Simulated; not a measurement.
# Ge2Ru2Nd, PBE: a self-consistent calculation at fixed positions

Program: an electronic-structure code (development build), plane waves with its own PAW datasets. The cell is a known structure type with other elements put in, then strained and with its atoms displaced. It was generated, and needn't be a real material.

## Input

Lengths are in Å, energies in eV and positions fractional. Keys for the starting density, mixing and convergence are left out.

```yaml
crystal:
  lattice:
    - [2.157914, 3.842296, -0.012285]
    - [-2.135143, 3.829149, -0.022733]
    - [0.016721, -0.032356, 6.891659]
  atoms:
    - { symbol: Ge, position: [0.269226, 0.399707, 0.281021] }
    - { symbol: Ge, position: [0.701404, 0.607696, 0.768753] }
    - { symbol: Ru, position: [0.241644, 0.328863, 0.664049] }
    - { symbol: Ru, position: [0.65154, 0.656003, 0.327012] }
    - { symbol: Nd, position: [0.969841, 0.016139, 0.019071] }
kpoints:
  mp_grid: { grid: [5, 5, 3], shift: [0.5, 0.0, 0.0] }
magnetization:
  spin_polarized: false
scf:
  occupations: { method: fermi_dirac }
  lower_state_search: "off"
hamiltonian:
  pseudopotentials: { kind: paw }
  xc: pbe
basis:
  ecutwfc: 420
```

## Result

- Free energy: -27676.0511 eV per cell, -5535.2102 eV per atom (its zero depends on the PAW datasets)
- Energy extrapolated to zero smearing: -27675.7189 eV per cell
- Valence electrons: 74
- k-points at the start of the run: 38
- Spin: not polarised

Electrons near each atom are the smooth valence density's integral over a sphere (radii in Å: Ge 1.40, Ru 1.40, Nd 1.40). The spheres may overlap, only waves up to 11 Å⁻¹ are summed, and the values aren't ionic charges.

| Atom | Electrons |
|---|---|
| Ge 1 | 13.17 |
| Ge 2 | 13.26 |
| Ru 3 | 15.06 |
| Ru 4 | 14.97 |
| Nd 5 | 11.52 |

Long-wave Fourier components of the smooth valence density, as the integral over the cell of the density times exp(-iG·r), in electrons:

| h k l | d, Å | Re | Im |
|---|---|---|---|
| 0 0 1 | 6.891 | -3.40 | -1.65 |
| 1 1 0 | 3.836 | -15.5 | -5.84 |
| 1 0 0 | 3.756 | -2.33 | -0.95 |
| 0 1 0 | 3.737 | -20.8 | -1.01 |
| 0 0 2 | 3.446 | -23.6 | 3.90 |
| 1 1 -1 | 3.365 | 8.80 | 4.61 |
| 1 1 1 | 3.338 | 20.1 | -4.55 |
| 1 0 -1 | 3.298 | 12.2 | 2.64 |
| 1 0 1 | 3.298 | 6.59 | 9.10 |
| 0 1 -1 | 3.297 | 9.69 | 1.67 |
| 0 1 1 | 3.273 | 16.2 | 2.08 |
| 1 1 -2 | 2.575 | 8.89 | 3.52 |
| 1 1 2 | 2.551 | 25.6 | 4.56 |
| 0 1 -2 | 2.544 | 33.7 | 4.28 |

This state isn't known to be the ground state. Spin polarisation was switched off, and a magnetic state may lie much lower.
